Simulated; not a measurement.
# O6Br2Ir2Sr4, PBE: a self-consistent calculation at fixed positions

Program: an electronic-structure code (development build), plane waves with its own PAW datasets. The cell is a known structure type with other elements put in, at an estimated volume. It was generated, and needn't be a real material.

## Input

Lengths are in Å, energies in eV and positions fractional. Keys for the starting density, mixing and convergence are left out.

```yaml
crystal:
  lattice:
    - [4.023356, 0.0, 0.0]
    - [0.0, 4.023356, 0.0]
    - [0.0, 0.0, 14.731192]
  atoms:
    - { symbol: O, position: [0.25, 0.75, 0.2285] }
    - { symbol: O, position: [0.75, 0.25, 0.2285] }
    - { symbol: O, position: [0.75, 0.25, 0.7715] }
    - { symbol: O, position: [0.25, 0.75, 0.7715] }
    - { symbol: Br, position: [0.25, 0.25, 0.42383] }
    - { symbol: Br, position: [0.75, 0.75, 0.57617] }
    - { symbol: Ir, position: [0.25, 0.25, 0.20508], spin: 1.0 }
    - { symbol: Ir, position: [0.75, 0.75, 0.79492], spin: 1.0 }
    - { symbol: Sr, position: [0.75, 0.75, 0.09766] }
    - { symbol: Sr, position: [0.25, 0.25, 0.90234] }
    - { symbol: O, position: [0.25, 0.25, 0.0752] }
    - { symbol: O, position: [0.75, 0.75, 0.9248] }
    - { symbol: Sr, position: [0.75, 0.75, 0.34375] }
    - { symbol: Sr, position: [0.25, 0.25, 0.65625] }
kpoints:
  mp_grid: { grid: [5, 5, 2], shift: [0.0, 0.0, 0.5] }
magnetization:
  spin_polarized: true
scf:
  occupations: { method: fermi_dirac }
hamiltonian:
  pseudopotentials: { kind: paw }
  xc: pbe
basis:
  ecutwfc: 420
```

## Result

- Free energy: -47027.6153 eV per cell, -3359.1154 eV per atom (its zero depends on the PAW datasets)
- Energy extrapolated to zero smearing: -47027.5900 eV per cell
- Valence electrons: 124
- k-points at the start of the run: 6
- Spin: collinear, with every site's spin moment under 0.01 μB

Electrons near each atom are the smooth valence density's integral over a sphere (radii in Å: O 0.95, Br 1.40, Ir 1.40, Sr 1.40). The spheres may overlap, only waves up to 11 Å⁻¹ are summed, and the values aren't ionic charges.

| Atom | Electrons |
|---|---|
| O 1 | 5.70 |
| O 2 | 5.70 |
| O 3 | 5.70 |
| O 4 | 5.70 |
| Br 5 | 6.17 |
| Br 6 | 6.17 |
| Ir 7 | 16.42 |
| Ir 8 | 16.42 |
| Sr 9 | 8.04 |
| Sr 10 | 8.04 |
| O 11 | 5.66 |
| O 12 | 5.66 |
| Sr 13 | 8.08 |
| Sr 14 | 8.08 |

Long-wave Fourier components of the smooth valence density, as its integral over the cell times exp(-iG·r), in electrons:

| h k l | d, Å | Re | Im |
|---|---|---|---|
| 0 0 1 | 14.731 | 16.1 | 0.00 |
| 0 0 2 | 7.366 | -35.3 | 0.00 |
| 0 0 3 | 4.910 | -18.6 | 0.00 |
| 0 1 1 | 3.881 | -14.7 | 0.00 |
| 0 1 -1 | 3.881 | 14.7 | 0.00 |
| 1 0 1 | 3.881 | -14.7 | 0.00 |
| 1 0 -1 | 3.881 | 14.7 | 0.00 |
| 0 0 4 | 3.683 | 4.47 | 0.00 |
| 0 1 2 | 3.531 | -13.8 | 0.00 |
| 0 1 -2 | 3.531 | 13.8 | 0.00 |
| 1 0 2 | 3.531 | -13.8 | 0.00 |
| 1 0 -2 | 3.531 | 13.8 | 0.00 |
| 0 1 3 | 3.112 | 9.36 | 0.00 |
| 0 1 -3 | 3.112 | -9.36 | 0.00 |

This state isn't known to be the ground state.
